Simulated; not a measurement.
# SbNaF6, PBE: a self-consistent calculation at fixed positions

Program: an electronic-structure code (development build), plane waves with its own PAW datasets. The cell is strained, with displaced atoms. It was generated, and needn't be a real material.

## Input

Lengths are in Å, energies in eV and positions fractional. Keys for the starting density, mixing and convergence are left out.

```yaml
crystal:
  lattice:
    - [-0.144322, 3.970531, 4.050151]
    - [4.014245, -0.109701, 4.01553]
    - [3.977, 3.898665, -0.072456]
  atoms:
    - { symbol: Sb, position: [0.000968, 0.984796, 0.009187] }
    - { symbol: Na, position: [0.527373, 0.49273, 0.494569] }
    - { symbol: F, position: [0.784841, 0.217009, 0.204225] }
    - { symbol: F, position: [0.248705, 0.764766, 0.250686] }
    - { symbol: F, position: [0.240499, 0.792853, 0.763299] }
    - { symbol: F, position: [0.766185, 0.24555, 0.764934] }
    - { symbol: F, position: [0.23012, 0.226383, 0.788323] }
    - { symbol: F, position: [0.742668, 0.74752, 0.262403] }
kpoints:
  mp_grid: { grid: [4, 4, 4], shift: [0.0, 0.0, 0.0] }
magnetization:
  spin_polarized: false
scf:
  occupations: { method: fermi_dirac }
  lower_state_search: "off"
hamiltonian:
  pseudopotentials: { kind: paw }
  xc: pbe
basis:
  ecutwfc: 420
```

## Result

- Free energy: -12823.0710 eV per cell, -1602.8839 eV per atom (its zero depends on the PAW datasets)
- Energy extrapolated to zero smearing: -12823.0710 eV per cell
- Valence electrons: 66
- k-points at the start of the run: 36
- Spin: not polarised

Electrons near each atom are the smooth valence density's integral over a sphere (radii in Å: Sb 1.40, Na 1.40, F 0.96). The spheres may overlap, only waves up to 11 Å⁻¹ are summed, and the values aren't ionic charges.

| Atom | Electrons |
|---|---|
| Sb 1 | 14.61 |
| Na 2 | 8.84 |
| F 3 | 6.85 |
| F 4 | 6.73 |
| F 5 | 6.79 |
| F 6 | 6.76 |
| F 7 | 6.75 |
| F 8 | 6.72 |

Long-wave Fourier components of the smooth valence density, as its integral over the cell times exp(-iG·r), in electrons:

| h k l | d, Å | Re | Im |
|---|---|---|---|
| 1 0 0 | 4.762 | 6.70 | 1.09 |
| 0 1 0 | 4.710 | 8.18 | 0.62 |
| 0 0 1 | 4.650 | 7.46 | -0.83 |
| 1 1 1 | 4.541 | 7.86 | 0.91 |
| 1 1 0 | 4.068 | 30.0 | -4.42 |
| 0 1 1 | 4.064 | 31.3 | -1.80 |
| 1 0 1 | 3.986 | 29.8 | -1.12 |
| 1 0 -1 | 2.914 | 5.20 | -1.66 |
| 1 -1 0 | 2.912 | 4.87 | -1.61 |
| 0 1 -1 | 2.862 | 4.42 | -2.77 |
| 1 2 1 | 2.837 | 5.51 | -1.54 |
| 2 1 1 | 2.833 | 4.00 | -1.57 |
| 1 1 2 | 2.783 | 5.38 | -1.19 |
| 1 -1 -1 | 2.494 | -2.45 | 2.13 |

This state isn't known to be the ground state.
